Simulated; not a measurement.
# OsSe6K, LDA: a self-consistent calculation at fixed positions

Program: an electronic-structure code (development build), plane waves with its own PAW datasets. The cell is a slab in vacuum. It was generated, and needn't be a real material.

## Input

Lengths are in Å, energies in eV and positions fractional. Keys for the starting density, mixing and convergence are left out.

```yaml
crystal:
  lattice:
    - [6.15897, 0.0, 0.0]
    - [-0.740879, 6.101789, 0.0]
    - [0.0, 0.0, 21.66062686]
  atoms:
    - { symbol: Os, position: [0.951271, 0.915548, 0.53365025] }
    - { symbol: Se, position: [0.013225, 0.617165, 0.47397452] }
    - { symbol: Se, position: [0.749784, 0.06995, 0.46465592] }
    - { symbol: Se, position: [0.6327, 0.685355, 0.56103092] }
    - { symbol: Se, position: [0.751828, 0.152962, 0.60023499] }
    - { symbol: Se, position: [0.109325, 0.795425, 0.60758292] }
    - { symbol: Se, position: [0.23781, 0.125305, 0.50016459] }
    - { symbol: K, position: [0.446543, 0.460885, 0.39241708] }
kpoints:
  mp_grid: { grid: [3, 3, 1], shift: [0.5, 0.0, 0.0] }
magnetization:
  spin_polarized: false
scf:
  occupations: { method: fermi_dirac }
  lower_state_search: "off"
hamiltonian:
  pseudopotentials: { kind: paw }
  xc: lda
efield:
  axis: 3
  dipole_correction: true
basis:
  ecutwfc: 420
```

## Result

- Free energy: -44908.8840 eV per cell, -5613.6105 eV per atom (its zero depends on the PAW datasets)
- Energy extrapolated to zero smearing: -44908.7398 eV per cell
- Valence electrons: 121
- k-points at the start of the run: 5
- Spin: not polarised

Electrons near each atom are the smooth valence density's integral over a sphere (radii in Å: Os 1.40, Se 1.40, K 1.40). The spheres may overlap, only waves up to 11 Å⁻¹ are summed, and the values aren't ionic charges.

| Atom | Electrons |
|---|---|
| Os 1 | 16.00 |
| Se 2 | 15.02 |
| Se 3 | 15.09 |
| Se 4 | 14.89 |
| Se 5 | 14.78 |
| Se 6 | 15.37 |
| Se 7 | 15.14 |
| K 8 | 7.78 |

Long-wave Fourier components of the smooth valence density, as its integral over the cell times exp(-iG·r), in electrons:

| h k l | d, Å | Re | Im |
|---|---|---|---|
| 0 0 1 | 21.661 | -109 | 17.0 |
| 0 0 2 | 10.830 | 79.2 | -26.9 |
| 0 0 3 | 7.220 | -42.7 | 25.9 |
| 1 0 0 | 6.114 | 23.2 | 16.5 |
| 0 1 0 | 6.102 | 23.7 | 13.7 |
| 1 0 1 | 5.884 | -28.3 | -6.93 |
| 1 0 -1 | 5.884 | -16.2 | -22.9 |
| 0 1 1 | 5.873 | -31.4 | -1.16 |
| 0 1 -1 | 5.873 | -13.7 | -23.0 |
| 0 0 4 | 5.415 | 12.8 | -15.2 |
| 1 0 2 | 5.324 | 29.7 | -0.79 |
| 1 0 -2 | 5.324 | 9.71 | 21.6 |
| 0 1 2 | 5.316 | 34.3 | -8.88 |
| 0 1 -2 | 5.316 | 4.57 | 24.7 |

This state isn't known to be the ground state.
